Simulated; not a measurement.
# Mg3Bi3Sm3, r2SCAN: a self-consistent calculation at fixed positions

Program: an electronic-structure code (development build), plane waves with its own PAW datasets. The cell is a known structure type with other elements put in, then strained and with its atoms displaced. It was generated, and needn't be a real material.

## Input

Lengths are in Å, energies in eV and positions fractional. Keys for the starting density, mixing and convergence are left out.

```yaml
crystal:
  lattice:
    - [4.019033, 6.6205, -0.022669]
    - [-4.124328, 6.681292, -0.298801]
    - [0.167529, -0.112604, 4.724523]
  atoms:
    - { symbol: Mg, position: [0.23743, 0.765262, 0.522749] }
    - { symbol: Mg, position: [0.761096, 0.002943, 0.482945] }
    - { symbol: Mg, position: [0.986022, 0.253303, 0.535776] }
    - { symbol: Bi, position: [0.008697, 0.993166, 0.006187] }
    - { symbol: Bi, position: [0.326401, 0.332902, 0.508861] }
    - { symbol: Bi, position: [0.67897, 0.655612, 0.522847] }
    - { symbol: Sm, position: [0.555542, 0.436272, 0.991496] }
    - { symbol: Sm, position: [0.439, 0.983822, 0.986621] }
    - { symbol: Sm, position: [0.018074, 0.581727, 0.996753] }
kpoints:
  mp_grid: { grid: [3, 3, 4], shift: [0.5, 0.0, 0.5] }
magnetization:
  spin_polarized: false
scf:
  occupations: { method: fermi_dirac }
  lower_state_search: standard
hamiltonian:
  pseudopotentials: { kind: paw }
  xc: r2scan
basis:
  ecutwfc: 500
```

## Result

- Free energy: -67776.5938 eV per cell, -7530.7326 eV per atom (its zero depends on the PAW datasets)
- Energy extrapolated to zero smearing: -67776.3605 eV per cell
- Valence electrons: 123
- k-points at the start of the run: 18
- Spin: not polarised

Electrons near each atom are the smooth valence density's integral over a sphere (radii in Å: Mg 1.40, Bi 1.40, Sm 1.40). The spheres may overlap, only waves up to 11 Å⁻¹ are summed, and the values aren't ionic charges.

| Atom | Electrons |
|---|---|
| Mg 1 | 8.91 |
| Mg 2 | 8.88 |
| Mg 3 | 8.88 |
| Bi 4 | 13.01 |
| Bi 5 | 13.05 |
| Bi 6 | 13.05 |
| Sm 7 | 13.70 |
| Sm 8 | 13.70 |
| Sm 9 | 13.72 |

Long-wave Fourier components of the smooth valence density, as its integral over the cell times exp(-iG·r), in electrons:

| h k l | d, Å | Re | Im |
|---|---|---|---|
| 0 1 0 | 6.974 | -2.05 | 2.71 |
| 1 0 0 | 6.894 | -0.30 | -1.75 |
| 1 1 0 | 6.645 | 0.33 | 1.79 |
| 0 0 1 | 4.712 | -0.21 | 5.94 |
| 0 1 -1 | 4.066 | 3.89 | 5.39 |
| 1 -1 0 | 4.064 | 9.94 | -2.54 |
| 1 0 1 | 3.953 | 2.05 | -3.60 |
| 1 1 -1 | 3.932 | 0.51 | 2.55 |
| 1 2 0 | 3.911 | 10.0 | -3.80 |
| 2 1 0 | 3.869 | 12.8 | 3.64 |
| 1 0 -1 | 3.830 | -0.32 | -2.24 |
| 0 1 1 | 3.761 | 3.41 | 1.03 |
| 1 1 1 | 3.761 | 7.50 | 1.19 |
| 0 2 0 | 3.487 | 15.3 | 2.29 |

This state isn't known to be the ground state.
